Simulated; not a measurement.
# Hg8Cl4O4, PBEsol: a self-consistent calculation at fixed positions

Program: an electronic-structure code (development build), plane waves with its own PAW datasets. The cell is a known structure type with other elements put in, then strained and with its atoms displaced. It was generated, and needn't be a real material.

## Input

Lengths are in Å, energies in eV and positions fractional. Keys for the starting density, mixing and convergence are left out.

```yaml
crystal:
  lattice:
    - [0.15942, 6.741159, 0.096108]
    - [8.227586, -3.169586, 0.041496]
    - [1.206064, -0.05957, -6.071977]
  atoms:
    - { symbol: Hg, position: [0.767515, 0.870234, 0.765431] }
    - { symbol: Hg, position: [0.906457, 0.144432, 0.735721] }
    - { symbol: Hg, position: [0.244771, 0.144008, 0.209929] }
    - { symbol: Hg, position: [0.102751, 0.855212, 0.284655] }
    - { symbol: Hg, position: [0.342173, 0.494351, 0.772095] }
    - { symbol: Hg, position: [0.856581, 0.499557, 0.715499] }
    - { symbol: Hg, position: [0.663979, 0.513001, 0.207359] }
    - { symbol: Hg, position: [0.136062, 0.486121, 0.30189] }
    - { symbol: Cl, position: [0.433058, 0.22736, 0.670224] }
    - { symbol: Cl, position: [0.210419, 0.770646, 0.824042] }
    - { symbol: Cl, position: [0.554239, 0.769825, 0.32091] }
    - { symbol: Cl, position: [0.790228, 0.225942, 0.175291] }
    - { symbol: O, position: [0.653822, 0.603526, 0.831856] }
    - { symbol: O, position: [0.067781, 0.384695, 0.665795] }
    - { symbol: O, position: [0.344802, 0.394458, 0.153311] }
    - { symbol: O, position: [0.953853, 0.601346, 0.337596] }
kpoints:
  mp_grid: { grid: [3, 3, 3], shift: [0.0, 0.0, 0.5] }
magnetization:
  spin_polarized: false
scf:
  occupations: { method: fermi_dirac, width: 0.1408 }
  lower_state_search: "off"
hamiltonian:
  pseudopotentials: { kind: paw }
  xc: pbesol
basis:
  ecutwfc: 420
```

## Result

- Free energy: -115824.8192 eV per cell, -7239.0512 eV per atom (its zero depends on the PAW datasets)
- Energy extrapolated to zero smearing: -115824.8147 eV per cell
- Valence electrons: 212
- k-points at the start of the run: 14
- Spin: not polarised

Electrons near each atom are the smooth valence density's integral over a sphere (radii in Å: Hg 1.40, Cl 1.28, O 0.95). The spheres may overlap, only waves up to 11 Å⁻¹ are summed, and the values aren't ionic charges.

| Atom | Electrons |
|---|---|
| Hg 1 | 18.79 |
| Hg 2 | 18.93 |
| Hg 3 | 18.76 |
| Hg 4 | 18.73 |
| Hg 5 | 18.83 |
| Hg 6 | 18.67 |
| Hg 7 | 18.67 |
| Hg 8 | 18.90 |
| Cl 9 | 6.12 |
| Cl 10 | 6.11 |
| Cl 11 | 6.11 |
| Cl 12 | 6.12 |
| O 13 | 5.63 |
| O 14 | 5.77 |
| O 15 | 5.64 |
| O 16 | 5.76 |

Long-wave Fourier components of the smooth valence density, as its integral over the cell times exp(-iG·r), in electrons:

| h k l | d, Å | Re | Im |
|---|---|---|---|
| 0 1 0 | 8.157 | -41.5 | -2.28 |
| 1 0 0 | 6.342 | 31.0 | -1.28 |
| 1 -1 0 | 6.112 | 25.7 | 1.49 |
| 0 0 1 | 6.083 | -1.45 | 1.96 |
| 0 1 1 | 5.377 | 4.53 | -2.40 |
| 1 -1 -1 | 4.532 | 58.9 | -4.06 |
| 0 1 -1 | 4.494 | 0.54 | -3.28 |
| 1 0 1 | 4.493 | -53.1 | 2.93 |
| 1 1 0 | 4.343 | -3.24 | -0.95 |
| 1 0 -1 | 4.294 | 22.7 | 1.06 |
| 1 -2 0 | 4.126 | -1.36 | 1.21 |
| 1 -1 1 | 4.120 | -26.8 | -0.49 |
| 0 2 0 | 4.079 | 34.7 | 1.55 |
| 1 1 1 | 3.773 | -2.47 | -0.50 |

This state isn't known to be the ground state.
